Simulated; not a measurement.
# Pr2Ir4Ca6Au2, PBE: a self-consistent calculation at fixed positions

Program: an electronic-structure code (development build), plane waves with its own PAW datasets. The cell is a stack of two films. It was generated, and needn't be a real material.

## Input

Lengths are in Å, energies in eV and positions fractional. Keys for the starting density, mixing and convergence are left out.

```yaml
crystal:
  lattice:
    - [5.515556, 0.011986, 0.060783]
    - [2.747398, -4.813248, 0.077619]
    - [0.158211, -0.141944, 14.342143]
  atoms:
    - { symbol: Pr, position: [0.148656, 0.707524, 0.17049] }
    - { symbol: Pr, position: [0.482327, 0.023915, 0.25178] }
    - { symbol: Ir, position: [0.668117, 0.178162, 0.046241] }
    - { symbol: Ir, position: [0.770267, 0.372771, 0.214876] }
    - { symbol: Ir, position: [0.142863, 0.172418, 0.065419] }
    - { symbol: Ir, position: [0.624499, 0.701773, 0.05815] }
    - { symbol: Ca, position: [0.897332, 0.431811, 0.383048] }
    - { symbol: Ca, position: [0.223846, 0.754943, 0.70197] }
    - { symbol: Ca, position: [0.532747, 0.112271, 0.544774] }
    - { symbol: Ca, position: [0.841496, 0.484822, 0.865822] }
    - { symbol: Ca, position: [0.194937, 0.795631, 0.464341] }
    - { symbol: Ca, position: [0.550818, 0.129121, 0.788416] }
    - { symbol: Au, position: [0.865231, 0.448962, 0.612031] }
    - { symbol: Au, position: [0.180099, 0.828178, 0.932833] }
kpoints:
  mp_grid: { grid: [4, 4, 2], shift: [0.0, 0.0, 0.0] }
magnetization:
  spin_polarized: false
scf:
  occupations: { method: fermi_dirac }
  lower_state_search: "off"
hamiltonian:
  pseudopotentials: { kind: paw }
  xc: pbe
basis:
  ecutwfc: 420
```

## Result

- Free energy: -98811.0089 eV per cell, -7057.9292 eV per atom (its zero depends on the PAW datasets)
- Energy extrapolated to zero smearing: -98810.4313 eV per cell
- Valence electrons: 192
- k-points at the start of the run: 20
- Spin: not polarised

Electrons near each atom are the smooth valence density's integral over a sphere (radii in Å: Pr 1.40, Ir 1.40, Ca 1.40, Au 1.40). The spheres may overlap, only waves up to 11 Å⁻¹ are summed, and the values aren't ionic charges.

| Atom | Electrons |
|---|---|
| Pr 1 | 10.44 |
| Pr 2 | 10.44 |
| Ir 3 | 15.75 |
| Ir 4 | 15.88 |
| Ir 5 | 15.91 |
| Ir 6 | 15.85 |
| Ca 7 | 8.62 |
| Ca 8 | 8.40 |
| Ca 9 | 8.41 |
| Ca 10 | 8.41 |
| Ca 11 | 8.43 |
| Ca 12 | 8.39 |
| Au 13 | 17.67 |
| Au 14 | 17.76 |

Long-wave Fourier components of the smooth valence density, as its integral over the cell times exp(-iG·r), in electrons:

| h k l | d, Å | Re | Im |
|---|---|---|---|
| 0 0 1 | 14.337 | 38.9 | -17.4 |
| 0 0 2 | 7.169 | 18.6 | -34.2 |
| 0 1 0 | 4.819 | -3.46 | -4.43 |
| 1 0 0 | 4.796 | 6.68 | 14.2 |
| 0 0 3 | 4.779 | 3.68 | 2.29 |
| 1 1 0 | 4.777 | 10.6 | -31.1 |
| 0 1 1 | 4.595 | 6.00 | 2.20 |
| 1 1 1 | 4.572 | 5.53 | -3.68 |
| 1 0 1 | 4.561 | 2.16 | 1.84 |
| 0 1 -1 | 4.540 | 25.8 | 5.10 |
| 1 0 -1 | 4.535 | -13.4 | -7.27 |
| 1 1 -1 | 4.493 | 23.0 | -6.04 |
| 0 1 2 | 4.036 | -1.94 | 12.1 |
| 1 1 2 | 4.029 | -4.78 | 0.11 |

This state isn't known to be the ground state.
